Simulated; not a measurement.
# ZrF6Ba, PBE0: a self-consistent calculation at fixed positions

Program: an electronic-structure code (development build), plane waves with its own PAW datasets. The cell is a known structure type with other elements put in, then strained and with its atoms displaced. It was generated, and needn't be a real material.

## Input

Lengths are in Å, energies in eV and positions fractional. Keys for the starting density, mixing and convergence are left out.

```yaml
crystal:
  lattice:
    - [3.793414, 2.136646, 2.559709]
    - [-3.833329, 2.284393, 2.490564]
    - [0.107995, -4.382121, 2.490915]
  atoms:
    - { symbol: Zr, position: [0.997569, 0.936199, 0.9912] }
    - { symbol: F, position: [0.278592, 0.351212, 0.949051] }
    - { symbol: F, position: [0.937908, 0.226321, 0.342554] }
    - { symbol: F, position: [0.314452, 0.981284, 0.294276] }
    - { symbol: F, position: [0.740864, 0.661291, 0.008984] }
    - { symbol: F, position: [0.031353, 0.739037, 0.639466] }
    - { symbol: F, position: [0.651989, 0.980517, 0.797357] }
    - { symbol: Ba, position: [0.474038, 0.466274, 0.526698] }
kpoints:
  mp_grid: { grid: [2, 2, 2], shift: [0, 0, 0] }
magnetization:
  spin_polarized: false
scf:
  occupations: { method: fermi_dirac }
hamiltonian:
  pseudopotentials: { kind: paw }
  xc: pbe0
basis:
  ecutwfc: 420
```

## Result

The hybrid ran on the mesh above. Its free energy and density were then corrected to a 4×4×4 mesh, by adding the change that a PBE run showed between the two meshes.

- Free energy: -15001.2543 eV per cell, -1875.1568 eV per atom (its zero depends on the PAW datasets)
- Valence electrons: 64
- k-points at the start of the run: 8
- Spin: not polarised

Electrons near each atom are the smooth valence density's integral over a sphere (radii in Å: Zr 1.40, F 0.96, Ba 1.40). The spheres may overlap, only waves up to 11 Å⁻¹ are summed, and the values aren't ionic charges.

| Atom | Electrons |
|---|---|
| Zr 1 | 10.62 |
| F 2 | 6.73 |
| F 3 | 6.74 |
| F 4 | 6.77 |
| F 5 | 6.87 |
| F 6 | 6.80 |
| F 7 | 6.80 |
| Ba 8 | 7.32 |

Long-wave Fourier components of the smooth valence density, as its integral over the cell times exp(-iG·r), in electrons:

| h k l | d, Å | Re | Im |
|---|---|---|---|
| 0 1 0 | 4.987 | 7.82 | 3.71 |
| 1 0 0 | 4.970 | 6.79 | -0.30 |
| 0 0 1 | 4.935 | 7.28 | 2.68 |
| 0 1 -1 | 3.871 | 12.7 | 6.33 |
| 1 -1 0 | 3.811 | 13.4 | -2.94 |
| 1 0 -1 | 3.743 | 7.97 | 5.62 |
| 1 0 1 | 3.302 | -2.79 | 1.70 |
| 1 1 0 | 3.288 | -1.09 | 4.44 |
| 0 1 1 | 3.230 | -4.47 | 0.82 |
| 1 -1 1 | 3.078 | 11.9 | 3.26 |
| 1 1 -1 | 3.031 | 10.4 | 7.67 |
| 1 -1 -1 | 2.958 | 14.5 | -1.46 |
| 1 1 1 | 2.513 | -24.8 | -0.50 |
| 0 2 0 | 2.493 | 1.70 | 4.85 |

This state isn't known to be the ground state.
